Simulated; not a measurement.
# Li2Ti4O8, a composed functional: a self-consistent calculation at fixed positions

Program: an electronic-structure code (development build), plane waves with its own PAW datasets. The cell is strained, with displaced atoms. It was generated, and needn't be a real material.

## Input

Lengths are in Å, energies in eV and positions fractional. Keys for the starting density, mixing and convergence are left out.

```yaml
crystal:
  lattice:
    - [-0.036396, 4.140668, 4.160758]
    - [4.150716, -0.067168, 4.191531]
    - [4.121672, 4.142396, -0.038125]
  atoms:
    - { symbol: Li, position: [0.041261, 0.016305, 0.970943] }
    - { symbol: Li, position: [0.232552, 0.242197, 0.268606] }
    - { symbol: Ti, position: [0.603601, 0.665456, 0.615602] }
    - { symbol: Ti, position: [0.148497, 0.654529, 0.596168] }
    - { symbol: Ti, position: [0.605838, 0.640224, 0.132731] }
    - { symbol: Ti, position: [0.622404, 0.131814, 0.621943] }
    - { symbol: O, position: [0.4285, 0.367437, 0.390811] }
    - { symbol: O, position: [0.419228, 0.858952, 0.860128] }
    - { symbol: O, position: [0.389784, 0.423074, 0.810274] }
    - { symbol: O, position: [0.871433, 0.405483, 0.838102] }
    - { symbol: O, position: [0.808631, 0.382266, 0.394979] }
    - { symbol: O, position: [0.874829, 0.837202, 0.87029] }
    - { symbol: O, position: [0.377057, 0.832961, 0.393713] }
    - { symbol: O, position: [0.859314, 0.90134, 0.39508] }
kpoints:
  mp_grid: { grid: [4, 4, 4], shift: [0.0, 0.0, 0.0] }
magnetization:
  spin_polarized: false
scf:
  occupations: { method: fermi_dirac, width: 0.1038 }
  lower_state_search: "off"
hamiltonian:
  pseudopotentials: { kind: paw }
  xc: { exchange: pbe, correlation: none }
basis:
  ecutwfc: 420
```

## Result

- Free energy: -14795.5785 eV per cell, -1056.8270 eV per atom (its zero depends on the PAW datasets)
- Energy extrapolated to zero smearing: -14795.4836 eV per cell
- Valence electrons: 102
- k-points at the start of the run: 36
- Spin: not polarised

Electrons near each atom are the smooth valence density's integral over a sphere (radii in Å: Li 1.40, Ti 1.40, O 0.95). The spheres may overlap, only waves up to 11 Å⁻¹ are summed, and the values aren't ionic charges.

| Atom | Electrons |
|---|---|
| Li 1 | 3.64 |
| Li 2 | 3.02 |
| Ti 3 | 12.17 |
| Ti 4 | 12.43 |
| Ti 5 | 12.12 |
| Ti 6 | 12.48 |
| O 7 | 5.87 |
| O 8 | 5.88 |
| O 9 | 5.82 |
| O 10 | 5.68 |
| O 11 | 5.83 |
| O 12 | 5.77 |
| O 13 | 5.99 |
| O 14 | 5.77 |

Long-wave Fourier components of the smooth valence density, as its integral over the cell times exp(-iG·r), in electrons:

| h k l | d, Å | Re | Im |
|---|---|---|---|
| 0 1 0 | 4.869 | -11.1 | 17.2 |
| 0 0 1 | 4.824 | -18.2 | 13.7 |
| 1 0 0 | 4.822 | -18.2 | 12.6 |
| 1 1 1 | 4.766 | -16.6 | -15.2 |
| 1 1 0 | 4.195 | 6.29 | -1.62 |
| 1 0 1 | 4.174 | 4.58 | -0.12 |
| 0 1 1 | 4.154 | -1.47 | 0.29 |
| 0 1 -1 | 2.984 | 4.47 | 1.06 |
| 1 -1 0 | 2.968 | 3.31 | 2.76 |
| 1 0 -1 | 2.954 | 5.29 | 0.07 |
| 1 2 1 | 2.949 | 4.22 | -4.82 |
| 2 1 1 | 2.935 | 6.18 | 2.60 |
| 1 1 2 | 2.922 | 4.81 | 3.06 |
| 1 2 0 | 2.540 | 8.14 | 8.55 |

This state isn't known to be the ground state.
